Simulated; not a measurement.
# Be2Ag5S4P, r2SCAN +U: a self-consistent calculation at fixed positions

Program: an electronic-structure code (development build), plane waves with its own PAW datasets. The cell is a known structure type with other elements put in, at an estimated volume. It was generated, and needn't be a real material.

## Input

Lengths are in Å, energies in eV and positions fractional. Keys for the starting density, mixing and convergence are left out.

```yaml
crystal:
  lattice:
    - [-6.956387, 0.0, 0.0]
    - [0.0, 0.0, 5.875701]
    - [0.0, 5.231139, 2.937851]
  atoms:
    - { symbol: Be, position: [0.5, 0.29, 0.6536] }
    - { symbol: Be, position: [0.5, 0.9436, 0.3464] }
    - { symbol: Ag, position: [0.7792, 0.68167, 0.38202] }
    - { symbol: Ag, position: [0.2208, 0.06369, 0.61798] }
    - { symbol: Ag, position: [0.2208, 0.68167, 0.38202] }
    - { symbol: Ag, position: [0.7792, 0.06369, 0.61798] }
    - { symbol: S, position: [0.0, 0.11184, 0.29612] }
    - { symbol: S, position: [0.0, 0.40796, 0.70388] }
    - { symbol: Ag, position: [0.5, 0.40207, 0.0] }
    - { symbol: S, position: [0.7723, 0.6499, 0.0] }
    - { symbol: S, position: [0.2277, 0.6499, 0.0] }
    - { symbol: P, position: [0.0, 0.4602, 0.0] }
kpoints:
  mp_grid: { grid: [3, 4, 4], shift: [0.0, 0.0, 0.5] }
magnetization:
  spin_polarized: false
scf:
  occupations: { method: fermi_dirac }
  lower_state_search: "off"
hamiltonian:
  pseudopotentials: { kind: paw }
  xc: r2scan
  hubbard:
    projectors: all-electron-ortho-atomic
    sites: [{ species: P, l: p, u_eff: 3.82 }]
basis:
  ecutwfc: 500
```

## Result

- Free energy: -42581.1739 eV per cell, -3548.4312 eV per atom (its zero depends on the PAW datasets)
- Energy extrapolated to zero smearing: -42581.1078 eV per cell
- Valence electrons: 128
- k-points at the start of the run: 12
- Spin: not polarised

Electrons near each atom are the smooth valence density's integral over a sphere (radii in Å: Be 1.31, Ag 1.40, S 1.32, P 1.39). The spheres may overlap, only waves up to 11 Å⁻¹ are summed, and the values aren't ionic charges.

| Atom | Electrons |
|---|---|
| Be 1 | 1.51 |
| Be 2 | 1.51 |
| Ag 3 | 18.21 |
| Ag 4 | 18.21 |
| Ag 5 | 18.21 |
| Ag 6 | 18.21 |
| S 7 | 5.80 |
| S 8 | 5.80 |
| Ag 9 | 18.21 |
| S 10 | 5.84 |
| S 11 | 5.84 |
| P 12 | 6.35 |

Eigenvalues of the Hubbard occupation matrices (for one spin):

- P 12 3p: 0.47 0.48 0.48

Long-wave Fourier components of the smooth valence density, as its integral over the cell times exp(-iG·r), in electrons:

| h k l | d, Å | Re | Im |
|---|---|---|---|
| 1 0 0 | 6.956 | 7.72 | 0.00 |
| 0 0 1 | 5.231 | -23.4 | 0.00 |
| 0 1 0 | 5.123 | -4.86 | 7.69 |
| 0 1 1 | 5.123 | -4.86 | 7.69 |
| 1 0 1 | 4.181 | -20.4 | 0.00 |
| 1 0 -1 | 4.181 | -20.4 | 0.00 |
| 1 1 0 | 4.125 | 10.8 | 7.83 |
| 1 1 1 | 4.125 | 10.8 | 7.83 |
| 1 -1 0 | 4.125 | 10.8 | -7.83 |
| 1 -1 -1 | 4.125 | 10.8 | -7.83 |
| 2 0 0 | 3.478 | -34.0 | 0.00 |
| 0 1 2 | 2.999 | -46.8 | -30.5 |
| 0 1 -1 | 2.999 | -46.8 | -30.5 |
| 0 2 1 | 2.938 | -2.30 | 57.4 |

This state isn't known to be the ground state.
